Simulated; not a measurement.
# F6SiSr, r2SCAN: a self-consistent calculation at fixed positions

Program: an electronic-structure code (development build), plane waves with its own PAW datasets. The cell is a known structure type with other elements put in, at an estimated volume. It was generated, and needn't be a real material.

## Input

Lengths are in Å, energies in eV and positions fractional. Keys for the starting density, mixing and convergence are left out.

```yaml
crystal:
  lattice:
    - [3.58012, 2.066988, 2.328975]
    - [-3.58012, 2.066988, 2.328975]
    - [0.0, -4.133966, 2.328975]
  atoms:
    - { symbol: F, position: [0.2515, 0.9227, 0.2515] }
    - { symbol: F, position: [0.2515, 0.2515, 0.9227] }
    - { symbol: F, position: [0.9227, 0.2515, 0.2515] }
    - { symbol: F, position: [0.7485, 0.0773, 0.7485] }
    - { symbol: F, position: [0.0773, 0.7485, 0.7485] }
    - { symbol: F, position: [0.7485, 0.7485, 0.0773] }
    - { symbol: Si, position: [0.0, 0.0, 0.0] }
    - { symbol: Sr, position: [0.5, 0.5, 0.5] }
kpoints:
  mp_grid: { grid: [4, 4, 4], shift: [0.0, 0.0, 0.0] }
magnetization:
  spin_polarized: false
scf:
  occupations: { method: fermi_dirac }
  lower_state_search: "off"
hamiltonian:
  pseudopotentials: { kind: paw }
  xc: r2scan
basis:
  ecutwfc: 500
```

## Result

- Free energy: -9065.5371 eV per cell, -1133.1921 eV per atom (its zero depends on the PAW datasets)
- Energy extrapolated to zero smearing: -9065.5371 eV per cell
- Valence electrons: 56
- k-points at the start of the run: 13
- Spin: not polarised

Electrons near each atom are the smooth valence density's integral over a sphere (radii in Å: F 0.96, Si 1.40, Sr 1.40). The spheres may overlap, only waves up to 11 Å⁻¹ are summed, and the values aren't ionic charges.

| Atom | Electrons |
|---|---|
| F 1 | 6.84 |
| F 2 | 6.84 |
| F 3 | 6.84 |
| F 4 | 6.84 |
| F 5 | 6.84 |
| F 6 | 6.84 |
| Si 7 | 8.22 |
| Sr 8 | 7.84 |

Long-wave Fourier components of the smooth valence density, as the integral over the cell of the density times exp(-iG·r), in electrons:

| h k l | d, Å | Re | Im |
|---|---|---|---|
| 1 0 0 | 4.638 | 6.41 | 0.00 |
| 0 1 0 | 4.638 | 6.41 | 0.00 |
| 0 0 1 | 4.638 | 6.41 | 0.00 |
| 1 -1 0 | 3.580 | 7.33 | 0.00 |
| 0 1 -1 | 3.580 | 7.33 | 0.00 |
| 1 0 -1 | 3.580 | 7.33 | 0.00 |
| 1 0 1 | 3.044 | 4.58 | 0.00 |
| 1 1 0 | 3.044 | 4.58 | 0.00 |
| 0 1 1 | 3.044 | 4.58 | 0.00 |
| 1 1 -1 | 2.834 | 5.86 | 0.00 |
| 1 -1 1 | 2.834 | 5.86 | 0.00 |
| 1 -1 -1 | 2.834 | 5.86 | 0.00 |
| 1 1 1 | 2.329 | -28.0 | 0.00 |
| 2 0 0 | 2.319 | -9.83 | 0.00 |

This state isn't known to be the ground state.
